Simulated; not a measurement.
# Ga2Ge2Li2, r2SCAN: a self-consistent calculation at fixed positions

Program: an electronic-structure code (development build), plane waves with its own PAW datasets. The cell is strained, with displaced atoms. It was generated, and needn't be a real material.

## Input

Lengths are in Å, energies in eV and positions fractional. Keys for the starting density, mixing and convergence are left out.

```yaml
crystal:
  lattice:
    - [4.029093, -0.035654, -0.034317]
    - [-2.045424, 3.694084, -0.0443]
    - [-0.055754, -0.115296, 6.686902]
  atoms:
    - { symbol: Ga, position: [0.297468, 0.626538, 0.024138] }
    - { symbol: Ga, position: [0.640866, 0.322006, 0.566093] }
    - { symbol: Ge, position: [0.285151, 0.648651, 0.474528] }
    - { symbol: Ge, position: [0.618245, 0.296027, 0.952567] }
    - { symbol: Li, position: [0.073592, 0.048573, 0.213704] }
    - { symbol: Li, position: [0.987868, 0.988477, 0.718531] }
kpoints:
  mp_grid: { grid: [5, 5, 3], shift: [0.0, 0.0, 0.0] }
magnetization:
  spin_polarized: false
scf:
  occupations: { method: tetrahedron }
  lower_state_search: "off"
hamiltonian:
  pseudopotentials: { kind: paw }
  xc: r2scan
basis:
  ecutwfc: 500
```

## Result

- Free energy: -16597.7457 eV per cell, -2766.2909 eV per atom (its zero depends on the PAW datasets)
- Valence electrons: 60
- k-points at the start of the run: 38
- Spin: not polarised

Electrons near each atom are the smooth valence density's integral over a sphere (radii in Å: Ga 1.40, Ge 1.40, Li 1.40). The spheres may overlap, only waves up to 11 Å⁻¹ are summed, and the values aren't ionic charges.

| Atom | Electrons |
|---|---|
| Ga 1 | 12.24 |
| Ga 2 | 12.34 |
| Ge 3 | 13.12 |
| Ge 4 | 13.25 |
| Li 5 | 2.70 |
| Li 6 | 2.80 |

Long-wave Fourier components of the smooth valence density, as the integral over the cell of the density times exp(-iG·r), in electrons:

| h k l | d, Å | Re | Im |
|---|---|---|---|
| 0 0 1 | 6.683 | 0.52 | 4.73 |
| 0 1 0 | 3.674 | -17.0 | -4.04 |
| 1 -1 0 | 3.559 | -16.6 | -2.15 |
| 1 0 0 | 3.506 | -15.5 | -5.74 |
| 0 0 2 | 3.342 | 30.4 | -2.63 |
| 0 1 -1 | 3.267 | -7.54 | -2.65 |
| 0 1 1 | 3.174 | 8.35 | -3.43 |
| 1 0 -1 | 3.146 | 6.66 | 4.01 |
| 1 -1 1 | 3.143 | 9.74 | -1.34 |
| 1 -1 -1 | 3.140 | -6.76 | 0.84 |
| 1 0 1 | 3.066 | -10.8 | -3.15 |
| 0 1 -2 | 2.515 | -16.4 | 0.70 |
| 1 0 -2 | 2.458 | -16.8 | -4.76 |
| 1 -1 2 | 2.438 | -18.3 | 0.26 |

This state isn't known to be the ground state.
